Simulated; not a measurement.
# Zn2In4Se8, r2SCAN: a self-consistent calculation at fixed positions

Program: an electronic-structure code (development build), plane waves with its own PAW datasets. The cell is a known structure type with other elements put in, then strained and with its atoms displaced. It was generated, and needn't be a real material.

## Input

Lengths are in Å, energies in eV and positions fractional. Keys for the starting density, mixing and convergence are left out.

```yaml
crystal:
  lattice:
    - [0.002582, 5.570455, 5.572585]
    - [5.600451, -0.000888, 5.576055]
    - [5.596011, 5.569484, 0.003552]
  atoms:
    - { symbol: Zn, position: [0.983364, 0.027781, 0.003212] }
    - { symbol: Zn, position: [0.241762, 0.258704, 0.238016] }
    - { symbol: In, position: [0.611942, 0.625922, 0.613186] }
    - { symbol: In, position: [0.125163, 0.622159, 0.616631] }
    - { symbol: In, position: [0.619161, 0.620544, 0.137939] }
    - { symbol: In, position: [0.614759, 0.138954, 0.644248] }
    - { symbol: Se, position: [0.385545, 0.375346, 0.386822] }
    - { symbol: Se, position: [0.402256, 0.87128, 0.857949] }
    - { symbol: Se, position: [0.381688, 0.390423, 0.847413] }
    - { symbol: Se, position: [0.872538, 0.385896, 0.852914] }
    - { symbol: Se, position: [0.858467, 0.3616, 0.395445] }
    - { symbol: Se, position: [0.842458, 0.878911, 0.875447] }
    - { symbol: Se, position: [0.372494, 0.855538, 0.392836] }
    - { symbol: Se, position: [0.855372, 0.878788, 0.404983] }
kpoints:
  mp_grid: { grid: [3, 3, 3], shift: [0.5, 0.5, 0.0] }
magnetization:
  spin_polarized: false
scf:
  occupations: { method: fermi_dirac, width: 0.0772 }
  lower_state_search: "off"
hamiltonian:
  pseudopotentials: { kind: paw }
  xc: r2scan
basis:
  ecutwfc: 500
```

## Result

- Free energy: -72932.6624 eV per cell, -5209.4759 eV per atom (its zero depends on the PAW datasets)
- Energy extrapolated to zero smearing: -72932.6624 eV per cell
- Valence electrons: 204
- k-points at the start of the run: 14
- Spin: not polarised

Electrons near each atom are the smooth valence density's integral over a sphere (radii in Å: Zn 1.40, In 1.40, Se 1.40). The spheres may overlap, only waves up to 11 Å⁻¹ are summed, and the values aren't ionic charges.

| Atom | Electrons |
|---|---|
| Zn 1 | 11.11 |
| Zn 2 | 11.06 |
| In 3 | 11.44 |
| In 4 | 11.38 |
| In 5 | 11.34 |
| In 6 | 11.53 |
| Se 7 | 15.13 |
| Se 8 | 15.08 |
| Se 9 | 15.21 |
| Se 10 | 15.13 |
| Se 11 | 15.16 |
| Se 12 | 15.11 |
| Se 13 | 15.15 |
| Se 14 | 15.10 |

Long-wave Fourier components of the smooth valence density, as the integral over the cell of the density times exp(-iG·r), in electrons:

| h k l | d, Å | Re | Im |
|---|---|---|---|
| 0 1 0 | 6.447 | -8.52 | 4.09 |
| 1 1 1 | 6.445 | -12.6 | -9.13 |
| 1 0 0 | 6.441 | -13.3 | 11.8 |
| 0 0 1 | 6.440 | -14.1 | 13.6 |
| 0 1 1 | 5.597 | 3.60 | -2.18 |
| 1 1 0 | 5.572 | 2.32 | -0.58 |
| 1 0 1 | 5.570 | -0.93 | -0.78 |
| 1 2 1 | 3.951 | 19.0 | -3.44 |
| 1 -1 0 | 3.949 | 18.3 | 10.4 |
| 1 1 2 | 3.948 | 19.4 | 0.99 |
| 1 0 -1 | 3.946 | 20.0 | 4.29 |
| 2 1 1 | 3.940 | 20.6 | -1.31 |
| 0 1 -1 | 3.940 | 19.6 | -1.85 |
| 0 2 1 | 3.374 | 18.5 | 14.8 |

This state isn't known to be the ground state.
